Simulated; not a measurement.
# Fe4Y2, a composed functional: a self-consistent calculation at fixed positions

Program: an electronic-structure code (development build), plane waves with its own PAW datasets. The cell is a known structure type with other elements put in, at an estimated volume. It was generated, and needn't be a real material.

## Input

Lengths are in Å, energies in eV and positions fractional. Keys for the starting density, mixing and convergence are left out.

```yaml
crystal:
  lattice:
    - [0.0, 3.803764, 3.803764]
    - [3.803764, 0.0, 3.803764]
    - [3.803764, 3.803764, 0.0]
  atoms:
    - { symbol: Fe, position: [0.625, 0.625, 0.625] }
    - { symbol: Fe, position: [0.125, 0.625, 0.625] }
    - { symbol: Fe, position: [0.625, 0.625, 0.125] }
    - { symbol: Fe, position: [0.625, 0.125, 0.625] }
    - { symbol: "Y", position: [0.0, 0.0, 0.0] }
    - { symbol: "Y", position: [0.25, 0.25, 0.25] }
kpoints:
  mp_grid: { grid: [4, 4, 4], shift: [0.0, 0.0, 0.0] }
magnetization:
  spin_polarized: false
scf:
  occupations: { method: fermi_dirac }
  lower_state_search: "off"
hamiltonian:
  pseudopotentials: { kind: paw }
  xc: { exchange: { slater: 0.58, b88: 0.42 }, correlation: pbe }
basis:
  ecutwfc: 420
```

## Result

- Free energy: -25265.4901 eV per cell, -4210.9150 eV per atom (its zero depends on the PAW datasets)
- Energy extrapolated to zero smearing: -25265.2362 eV per cell
- Valence electrons: 86
- k-points at the start of the run: 8
- Spin: not polarised

Electrons near each atom are the smooth valence density's integral over a sphere (radii in Å: Fe 1.40, Y 1.40). The spheres may overlap, only waves up to 11 Å⁻¹ are summed, and the values aren't ionic charges.

| Atom | Electrons |
|---|---|
| Fe 1 | 15.47 |
| Fe 2 | 15.47 |
| Fe 3 | 15.47 |
| Fe 4 | 15.47 |
| Y 5 | 8.92 |
| Y 6 | 8.92 |

Long-wave Fourier components of the smooth valence density, as its integral over the cell times exp(-iG·r), in electrons:

| h k l | d, Å | Re | Im |
|---|---|---|---|
| 0 0 1 | 4.392 | -11.7 | 11.7 |
| 0 1 0 | 4.392 | -11.7 | 11.7 |
| 1 0 0 | 4.392 | -11.7 | 11.7 |
| 1 1 1 | 4.392 | -11.7 | -11.7 |
| 1 2 1 | 2.690 | 9.06 | 0.00 |
| 2 1 1 | 2.690 | 9.06 | 0.00 |
| 0 1 -1 | 2.690 | 9.06 | 0.00 |
| 1 0 -1 | 2.690 | 9.06 | 0.00 |
| 1 1 2 | 2.690 | 9.06 | 0.00 |
| 1 -1 0 | 2.690 | 9.06 | 0.00 |
| 1 2 2 | 2.294 | 17.0 | -17.0 |
| 2 1 2 | 2.294 | 17.0 | -17.0 |
| 0 1 2 | 2.294 | 17.0 | 17.0 |
| 0 2 1 | 2.294 | 17.0 | 17.0 |

This state isn't known to be the ground state.
